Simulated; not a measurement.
# CdCu3N, PBE: a self-consistent calculation at fixed positions

Program: an electronic-structure code (development build), plane waves with its own PAW datasets. The cell is a known structure type with other elements put in, then strained and with its atoms displaced. It was generated, and needn't be a real material.

## Input

Lengths are in Å, energies in eV and positions fractional. Keys for the starting density, mixing and convergence are left out.

```yaml
crystal:
  lattice:
    - [4.051373, 0.020396, -0.007138]
    - [0.020396, 3.850068, -0.036331]
    - [-0.007138, -0.036331, 3.93621]
  atoms:
    - { symbol: Cd, position: [0.012133, 0.005199, 0.990576] }
    - { symbol: Cu, position: [0.018177, 0.514206, 0.470738] }
    - { symbol: Cu, position: [0.523786, 0.970293, 0.517254] }
    - { symbol: Cu, position: [0.492371, 0.511873, 0.991766] }
    - { symbol: "N", position: [0.500122, 0.502857, 0.511184] }
kpoints:
  mp_grid: { grid: [5, 5, 5], shift: [0.5, 0.5, 0.5] }
magnetization:
  spin_polarized: false
scf:
  occupations: { method: fermi_dirac, width: 0.0241 }
  lower_state_search: "off"
hamiltonian:
  pseudopotentials: { kind: paw }
  xc: pbe
basis:
  ecutwfc: 420
```

## Result

- Free energy: -28512.0144 eV per cell, -5702.4029 eV per atom (its zero depends on the PAW datasets)
- Energy extrapolated to zero smearing: -28512.0118 eV per cell
- Valence electrons: 82
- k-points at the start of the run: 63
- Spin: not polarised

Electrons near each atom are the smooth valence density's integral over a sphere (radii in Å: Cd 1.40, Cu 1.40, N 1.02). The spheres may overlap, only waves up to 11 Å⁻¹ are summed, and the values aren't ionic charges.

| Atom | Electrons |
|---|---|
| Cd 1 | 18.89 |
| Cu 2 | 18.81 |
| Cu 3 | 19.11 |
| Cu 4 | 18.95 |
| N 5 | 5.00 |

Long-wave Fourier components of the smooth valence density, as its integral over the cell times exp(-iG·r), in electrons:

| h k l | d, Å | Re | Im |
|---|---|---|---|
| 1 0 0 | 4.051 | -4.32 | -1.41 |
| 0 0 1 | 3.936 | -4.06 | 0.83 |
| 0 1 0 | 3.849 | -4.59 | 5.15 |
| 1 0 -1 | 2.828 | 2.40 | 2.13 |
| 1 0 1 | 2.818 | 1.51 | -6.47 |
| 1 1 0 | 2.805 | 2.09 | 0.51 |
| 0 1 -1 | 2.778 | 1.97 | -7.11 |
| 1 -1 0 | 2.776 | 2.49 | 6.21 |
| 0 1 1 | 2.727 | 1.68 | 0.60 |
| 1 1 -1 | 2.302 | 44.7 | -5.86 |
| 1 -1 1 | 2.281 | 44.0 | -0.92 |
| 1 1 1 | 2.267 | 45.4 | -1.12 |
| 1 -1 -1 | 2.257 | 44.6 | -5.80 |
| 2 0 0 | 2.026 | 44.9 | -6.33 |

This state isn't known to be the ground state.
